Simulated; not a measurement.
# F3VK, PBE: a self-consistent calculation at fixed positions

Program: an electronic-structure code (development build), plane waves with its own PAW datasets. The cell is a crystal's, with a point defect. It was generated, and needn't be a real material.

## Input

Lengths are in Å, energies in eV and positions fractional. Keys for the starting density, mixing and convergence are left out.

```yaml
crystal:
  lattice:
    - [4.093508, -0.007533, 0.004269]
    - [-0.007533, 4.114633, 0.007404]
    - [0.004269, 0.007404, 4.125679]
  atoms:
    - { symbol: F, position: [0.510828, 0.47195, 0.493199] }
    - { symbol: F, position: [0.491813, 0.520626, 0.974576] }
    - { symbol: V, position: [0.993001, 0.50172, 0.495303] }
    - { symbol: F, position: [0.49305, 0.018228, 0.50657] }
    - { symbol: K, position: [0.001063, 0.002539, 0.998337] }
kpoints:
  mp_grid: { grid: [5, 5, 4], shift: [0.5, 0.5, 0.5] }
magnetization:
  spin_polarized: false
scf:
  occupations: { method: fermi_dirac }
  lower_state_search: "off"
hamiltonian:
  pseudopotentials: { kind: paw }
  xc: pbe
basis:
  ecutwfc: 420
```

## Result

- Free energy: -6869.8050 eV per cell, -1373.9610 eV per atom (its zero depends on the PAW datasets)
- Energy extrapolated to zero smearing: -6869.6489 eV per cell
- Valence electrons: 43
- k-points at the start of the run: 50
- Spin: not polarised

Electrons near each atom are the smooth valence density's integral over a sphere (radii in Å: F 0.96, V 1.40, K 1.40). The spheres may overlap, only waves up to 11 Å⁻¹ are summed, and the values aren't ionic charges.

| Atom | Electrons |
|---|---|
| F 1 | 6.70 |
| F 2 | 6.64 |
| V 3 | 11.76 |
| F 4 | 6.64 |
| K 5 | 7.94 |

Long-wave Fourier components of the smooth valence density, as its integral over the cell times exp(-iG·r), in electrons:

| h k l | d, Å | Re | Im |
|---|---|---|---|
| 0 0 1 | 4.126 | -9.63 | 0.76 |
| 0 1 0 | 4.115 | -9.48 | -0.93 |
| 1 0 0 | 4.093 | -2.56 | 0.23 |
| 0 1 1 | 2.919 | 7.43 | 1.95 |
| 1 0 1 | 2.909 | 2.20 | -1.85 |
| 0 1 -1 | 2.908 | 7.64 | 2.15 |
| 1 -1 0 | 2.907 | 1.92 | -1.56 |
| 1 0 -1 | 2.903 | 2.03 | 0.21 |
| 1 1 0 | 2.897 | 2.04 | 0.09 |
| 1 -1 -1 | 2.378 | 15.7 | 2.54 |
| 1 -1 1 | 2.375 | 15.3 | 3.71 |
| 1 1 1 | 2.375 | 15.6 | -0.41 |
| 1 1 -1 | 2.366 | 15.4 | -1.58 |
| 0 0 2 | 2.063 | 21.1 | 1.74 |

This state isn't known to be the ground state.
